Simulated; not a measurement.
# Sb2Be2Na2, r2SCAN: a self-consistent calculation at fixed positions

Program: an electronic-structure code (development build), plane waves with its own PAW datasets. The cell matches entry 7221254 of the Crystallography Open Database, at 1.006 times its volume per atom.

## Input

Lengths are in Å, energies in eV and positions fractional. Keys for the starting density, mixing and convergence are left out.

```yaml
crystal:
  lattice:
    - [4.152476, 0.0, 0.0]
    - [-2.076238, 3.59615, 0.0]
    - [0.0, 0.0, 9.339062]
  atoms:
    - { symbol: Sb, position: [0.3333, 0.6667, 0.25] }
    - { symbol: Sb, position: [0.6666, 0.3333, 0.75] }
    - { symbol: Be, position: [0.3333, 0.6667, 0.75] }
    - { symbol: Be, position: [0.6666, 0.3333, 0.25] }
    - { symbol: Na, position: [0.0, 0.0, 0.0] }
    - { symbol: Na, position: [0.0, 0.0, 0.5] }
kpoints:
  mp_grid: { grid: [5, 5, 2], shift: [0.0, 0.0, 0.5] }
magnetization:
  spin_polarized: false
scf:
  occupations: { method: fermi_dirac }
  lower_state_search: "off"
hamiltonian:
  pseudopotentials: { kind: paw }
  xc: r2scan
basis:
  ecutwfc: 500
```

## Result

- Free energy: -16163.9265 eV per cell, -2693.9878 eV per atom (its zero depends on the PAW datasets)
- Energy extrapolated to zero smearing: -16163.9263 eV per cell
- Valence electrons: 52
- k-points at the start of the run: 9
- Spin: not polarised

Electrons near each atom are the smooth valence density's integral over a sphere (radii in Å: Sb 1.40, Be 1.31, Na 1.40). The spheres may overlap, only waves up to 11 Å⁻¹ are summed, and the values aren't ionic charges.

| Atom | Electrons |
|---|---|
| Sb 1 | 13.34 |
| Sb 2 | 13.34 |
| Be 3 | 1.83 |
| Be 4 | 1.83 |
| Na 5 | 8.20 |
| Na 6 | 8.20 |

Long-wave Fourier components of the smooth valence density, as its integral over the cell times exp(-iG·r), in electrons:

| h k l | d, Å | Re | Im |
|---|---|---|---|
| 0 0 2 | 4.670 | -10.8 | 0.00 |
| 0 1 0 | 3.596 | 3.13 | 0.00 |
| 1 0 0 | 3.596 | 3.12 | 0.00 |
| 1 -1 0 | 3.596 | 3.12 | 0.00 |
| 0 1 1 | 3.356 | 15.7 | 0.00 |
| 0 1 -1 | 3.356 | -15.7 | 0.00 |
| 1 0 1 | 3.356 | -15.7 | 0.00 |
| 1 0 -1 | 3.356 | 15.7 | 0.00 |
| 1 -1 1 | 3.356 | 15.7 | 0.00 |
| 1 -1 -1 | 3.356 | -15.7 | 0.00 |
| 0 1 2 | 2.849 | 22.0 | 0.00 |
| 0 1 -2 | 2.849 | 22.0 | 0.00 |
| 1 0 2 | 2.849 | 22.0 | 0.00 |
| 1 0 -2 | 2.849 | 22.0 | 0.00 |

This state isn't known to be the ground state.
